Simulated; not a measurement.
# Sc2Cu2P2O2, a composed functional: a self-consistent calculation at fixed positions

Program: an electronic-structure code (development build), plane waves with its own PAW datasets. The cell is a known structure type with other elements put in, at an estimated volume. It was generated, and needn't be a real material.

## Input

Lengths are in Å, energies in eV and positions fractional. Keys for the starting density, mixing and convergence are left out.

```yaml
crystal:
  lattice:
    - [3.746426, 0.0, 0.0]
    - [0.0, 3.746426, 0.0]
    - [0.0, 0.0, 8.130909]
  atoms:
    - { symbol: Sc, position: [0.25, 0.25, 0.66362] }
    - { symbol: Sc, position: [0.75, 0.75, 0.33638] }
    - { symbol: Cu, position: [0.75, 0.25, 0.0] }
    - { symbol: Cu, position: [0.25, 0.75, 0.0] }
    - { symbol: P, position: [0.25, 0.25, 0.1784] }
    - { symbol: P, position: [0.75, 0.75, 0.8216] }
    - { symbol: O, position: [0.75, 0.25, 0.5] }
    - { symbol: O, position: [0.25, 0.75, 0.5] }
kpoints:
  mp_grid: { grid: [5, 5, 3], shift: [0.5, 0.5, 0.0] }
magnetization:
  spin_polarized: false
scf:
  occupations: { method: fermi_dirac }
  lower_state_search: "off"
hamiltonian:
  pseudopotentials: { kind: paw }
  xc: { exchange: r2scan, correlation: pbesol }
basis:
  ecutwfc: 500
```

## Result

- Free energy: -20230.3871 eV per cell, -2528.7984 eV per atom (its zero depends on the PAW datasets)
- Energy extrapolated to zero smearing: -20230.3291 eV per cell
- Valence electrons: 82
- k-points at the start of the run: 12
- Spin: not polarised

Electrons near each atom are the smooth valence density's integral over a sphere (radii in Å: Sc 1.40, Cu 1.40, P 1.39, O 0.95). The spheres may overlap, only waves up to 11 Å⁻¹ are summed, and the values aren't ionic charges.

| Atom | Electrons |
|---|---|
| Sc 1 | 9.33 |
| Sc 2 | 9.33 |
| Cu 3 | 18.92 |
| Cu 4 | 18.92 |
| P 5 | 4.67 |
| P 6 | 4.67 |
| O 7 | 5.65 |
| O 8 | 5.65 |

Long-wave Fourier components of the smooth valence density, as its integral over the cell times exp(-iG·r), in electrons:

| h k l | d, Å | Re | Im |
|---|---|---|---|
| 0 0 1 | 8.131 | 18.2 | 0.00 |
| 0 0 2 | 4.066 | 32.3 | 0.00 |
| 0 1 1 | 3.403 | 7.57 | 0.00 |
| 0 1 -1 | 3.403 | -7.57 | 0.00 |
| 1 0 1 | 3.403 | 7.57 | 0.00 |
| 1 0 -1 | 3.403 | -7.57 | 0.00 |
| 0 1 2 | 2.755 | -12.5 | 0.00 |
| 0 1 -2 | 2.755 | 12.5 | 0.00 |
| 1 0 2 | 2.755 | -12.5 | 0.00 |
| 1 0 -2 | 2.755 | 12.5 | 0.00 |
| 0 0 3 | 2.710 | 27.9 | 0.00 |
| 1 1 0 | 2.649 | 22.0 | 0.00 |
| 1 -1 0 | 2.649 | -22.0 | 0.00 |
| 1 1 1 | 2.519 | 23.3 | 0.00 |

This state isn't known to be the ground state.
